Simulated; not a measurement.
# Na2C4Ag2N4, a composed functional: a self-consistent calculation at fixed positions

Program: an electronic-structure code (development build), plane waves with its own PAW datasets. The cell is strained, with displaced atoms. It was generated, and needn't be a real material.

## Input

Lengths are in Å, energies in eV and positions fractional. Keys for the starting density, mixing and convergence are left out.

```yaml
crystal:
  lattice:
    - [0.034351, 3.637111, -0.063505]
    - [3.283869, -1.788131, 0.024887]
    - [0.659547, 0.302473, -17.779775]
  atoms:
    - { symbol: Na, position: [0.961482, 0.996822, 0.249611] }
    - { symbol: Na, position: [0.040493, 0.002971, 0.749375] }
    - { symbol: C, position: [0.803294, 0.388361, 0.891568] }
    - { symbol: C, position: [0.413415, 0.613054, 0.609327] }
    - { symbol: C, position: [0.200068, 0.612523, 0.109533] }
    - { symbol: C, position: [0.587561, 0.383029, 0.391064] }
    - { symbol: Ag, position: [0.496401, 0.503457, 0.500427] }
    - { symbol: Ag, position: [0.001745, 0.498464, 0.001639] }
    - { symbol: "N", position: [0.689398, 0.320448, 0.827414] }
    - { symbol: "N", position: [0.366301, 0.67552, 0.67171] }
    - { symbol: "N", position: [0.311139, 0.683422, 0.172135] }
    - { symbol: "N", position: [0.63005, 0.327343, 0.327887] }
kpoints:
  mp_grid: { grid: [6, 6, 1], shift: [0.0, 0.0, 0.0] }
magnetization:
  spin_polarized: false
scf:
  occupations: { method: fermi_dirac }
  lower_state_search: "off"
hamiltonian:
  pseudopotentials: { kind: paw }
  xc: { exchange: r2scan, correlation: pbe }
basis:
  ecutwfc: 500
```

## Result

- Free energy: -20730.2299 eV per cell, -1727.5192 eV per atom (its zero depends on the PAW datasets)
- Energy extrapolated to zero smearing: -20730.2299 eV per cell
- Valence electrons: 92
- k-points at the start of the run: 20
- Spin: not polarised

Electrons near each atom are the smooth valence density's integral over a sphere (radii in Å: Na 1.40, C 1.06, Ag 1.40, N 1.02). The spheres may overlap, only waves up to 11 Å⁻¹ are summed, and the values aren't ionic charges.

| Atom | Electrons |
|---|---|
| Na 1 | 8.23 |
| Na 2 | 8.24 |
| C 3 | 4.37 |
| C 4 | 4.63 |
| C 5 | 4.50 |
| C 6 | 4.60 |
| Ag 7 | 18.22 |
| Ag 8 | 18.17 |
| N 9 | 5.22 |
| N 10 | 5.36 |
| N 11 | 5.29 |
| N 12 | 5.35 |

Long-wave Fourier components of the smooth valence density, as its integral over the cell times exp(-iG·r), in electrons:

| h k l | d, Å | Re | Im |
|---|---|---|---|
| 0 0 1 | 17.770 | -0.04 | -0.15 |
| 0 0 2 | 8.885 | 11.1 | -0.62 |
| 0 0 3 | 5.923 | 0.05 | -0.37 |
| 0 0 4 | 4.443 | 28.6 | -0.55 |
| 0 0 5 | 3.554 | 0.01 | -0.47 |
| 0 1 0 | 3.298 | -27.0 | 0.22 |
| 0 1 1 | 3.265 | 0.43 | -0.30 |
| 0 1 -1 | 3.220 | -0.22 | -0.43 |
| 1 0 0 | 3.207 | 3.10 | -0.60 |
| 1 0 1 | 3.184 | 32.6 | 0.05 |
| 1 -1 0 | 3.161 | 3.21 | 0.67 |
| 0 1 2 | 3.132 | -21.1 | 0.30 |
| 1 0 -1 | 3.130 | 30.4 | 0.27 |
| 1 -1 1 | 3.118 | -30.8 | -0.12 |

This state isn't known to be the ground state.
